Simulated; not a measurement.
# Al2C4H2, a composed functional: a self-consistent calculation at fixed positions

Program: an electronic-structure code (development build), plane waves with its own PAW datasets. The cell is a known structure type with other elements put in, then strained and with its atoms displaced. It was generated, and needn't be a real material.

## Input

Lengths are in Å, energies in eV and positions fractional. Keys for the starting density, mixing and convergence are left out.

```yaml
crystal:
  lattice:
    - [2.831753, -0.031747, -0.026228]
    - [1.483432, -5.936682, 0.012056]
    - [0.033825, 0.015254, -3.62934]
  atoms:
    - { symbol: Al, position: [0.721883, 0.633225, 0.746701] }
    - { symbol: Al, position: [0.322549, 0.372185, 0.245485] }
    - { symbol: C, position: [0.295601, 0.420033, 0.778018] }
    - { symbol: C, position: [0.717138, 0.588023, 0.279743] }
    - { symbol: C, position: [0.096338, 0.839609, 0.758767] }
    - { symbol: C, position: [0.91805, 0.177461, 0.273243] }
    - { symbol: H, position: [0.045459, 0.952395, 0.626506] }
    - { symbol: H, position: [0.958702, 0.033888, 0.109734] }
kpoints:
  mp_grid: { grid: [7, 3, 5], shift: [0.5, 0.0, 0.0] }
magnetization:
  spin_polarized: false
scf:
  occupations: { method: fermi_dirac }
  lower_state_search: "off"
hamiltonian:
  pseudopotentials: { kind: paw }
  xc: { exchange: rpbe, correlation: lyp }
basis:
  ecutwfc: 420
```

## Result

- Free energy: -2105.0668 eV per cell, -263.1334 eV per atom (its zero depends on the PAW datasets)
- Energy extrapolated to zero smearing: -2105.0256 eV per cell
- Valence electrons: 24
- k-points at the start of the run: 53
- Spin: not polarised

Electrons near each atom are the smooth valence density's integral over a sphere (radii in Å: Al 1.40, C 1.06, H 0.66). The spheres may overlap, only waves up to 11 Å⁻¹ are summed, and the values aren't ionic charges.

| Atom | Electrons |
|---|---|
| Al 1 | 4.69 |
| Al 2 | 4.77 |
| C 3 | 4.04 |
| C 4 | 4.03 |
| C 5 | 4.26 |
| C 6 | 4.04 |
| H 7 | 1.31 |
| H 8 | 0.96 |

Long-wave Fourier components of the smooth valence density, as its integral over the cell times exp(-iG·r), in electrons:

| h k l | d, Å | Re | Im |
|---|---|---|---|
| 0 1 0 | 5.920 | -3.74 | 0.10 |
| 0 0 1 | 3.629 | -0.23 | 0.12 |
| 0 1 -1 | 3.106 | 3.06 | -0.53 |
| 0 1 1 | 3.082 | -3.10 | -0.02 |
| 0 2 0 | 2.960 | 0.84 | 0.29 |
| 1 1 0 | 2.768 | 3.34 | -0.17 |
| 1 0 0 | 2.739 | 3.49 | -0.13 |
| 1 2 0 | 2.325 | 3.64 | -0.14 |
| 0 2 -1 | 2.304 | 6.00 | -0.01 |
| 0 2 1 | 2.284 | -5.63 | 0.88 |
| 1 -1 0 | 2.276 | 3.02 | -0.19 |
| 1 1 1 | 2.218 | -4.45 | 1.21 |
| 1 0 1 | 2.208 | 4.63 | -0.64 |
| 1 1 -1 | 2.183 | 4.28 | 0.34 |

This state isn't known to be the ground state.
